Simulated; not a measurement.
# Pb2Bi2Rb2O4, r2SCAN: a self-consistent calculation at fixed positions

Program: an electronic-structure code (development build), plane waves with its own PAW datasets. The cell is a known structure type with other elements put in, at an estimated volume. It was generated, and needn't be a real material.

## Input

Lengths are in Å, energies in eV and positions fractional. Keys for the starting density, mixing and convergence are left out.

```yaml
crystal:
  lattice:
    - [-5.901802, 0.0, 0.0]
    - [0.0, -5.847263, 0.0]
    - [2.950901, 0.0, 6.515896]
  atoms:
    - { symbol: Pb, position: [0.385, 0.75, 0.77] }
    - { symbol: Pb, position: [0.615, 0.25, 0.23] }
    - { symbol: Bi, position: [0.09, 0.75, 0.18] }
    - { symbol: Bi, position: [0.91, 0.25, 0.82] }
    - { symbol: Rb, position: [0.75, 0.75, 0.5] }
    - { symbol: Rb, position: [0.25, 0.25, 0.5] }
    - { symbol: O, position: [0.75, 0.0, 0.0] }
    - { symbol: O, position: [0.25, 0.5, 0.0] }
    - { symbol: O, position: [0.25, 0.0, 0.0] }
    - { symbol: O, position: [0.75, 0.5, 0.0] }
kpoints:
  mp_grid: { grid: [4, 3, 3], shift: [0.5, 0.5, 0.5] }
magnetization:
  spin_polarized: false
scf:
  occupations: { method: gaussian, width: 0.0608 }
  lower_state_search: "off"
hamiltonian:
  pseudopotentials: { kind: paw }
  xc: r2scan
basis:
  ecutwfc: 500
```

## Result

- Free energy: -57488.9490 eV per cell, -5748.8949 eV per atom (its zero depends on the PAW datasets)
- Energy extrapolated to zero smearing: -57488.9453 eV per cell
- Valence electrons: 100
- k-points at the start of the run: 12
- Spin: not polarised

Electrons near each atom are the smooth valence density's integral over a sphere (radii in Å: Pb 1.40, Bi 1.40, Rb 1.40, O 0.95). The spheres may overlap, only waves up to 11 Å⁻¹ are summed, and the values aren't ionic charges.

| Atom | Electrons |
|---|---|
| Pb 1 | 11.88 |
| Pb 2 | 11.88 |
| Bi 3 | 12.68 |
| Bi 4 | 12.68 |
| Rb 5 | 7.53 |
| Rb 6 | 7.53 |
| O 7 | 5.53 |
| O 8 | 5.53 |
| O 9 | 5.53 |
| O 10 | 5.53 |

Long-wave Fourier components of the smooth valence density, as its integral over the cell times exp(-iG·r), in electrons:

| h k l | d, Å | Re | Im |
|---|---|---|---|
| 0 0 1 | 6.516 | 22.0 | 0.00 |
| 1 0 0 | 5.376 | 3.26 | 0.00 |
| 1 0 -1 | 5.376 | 3.26 | 0.00 |
| 0 1 1 | 4.352 | -0.59 | 0.00 |
| 0 1 -1 | 4.352 | 0.59 | 0.00 |
| 1 1 0 | 3.958 | 12.3 | 0.00 |
| 1 1 -1 | 3.958 | -12.3 | 0.00 |
| 1 -1 0 | 3.958 | -12.3 | 0.00 |
| 1 -1 -1 | 3.958 | 12.3 | 0.00 |
| 1 0 1 | 3.498 | 7.34 | 0.00 |
| 1 0 -2 | 3.498 | 7.35 | 0.00 |
| 0 0 2 | 3.258 | 1.29 | 0.00 |
| 1 1 1 | 3.002 | 36.1 | 0.00 |
| 1 1 -2 | 3.002 | -36.1 | 0.00 |

This state isn't known to be the ground state.
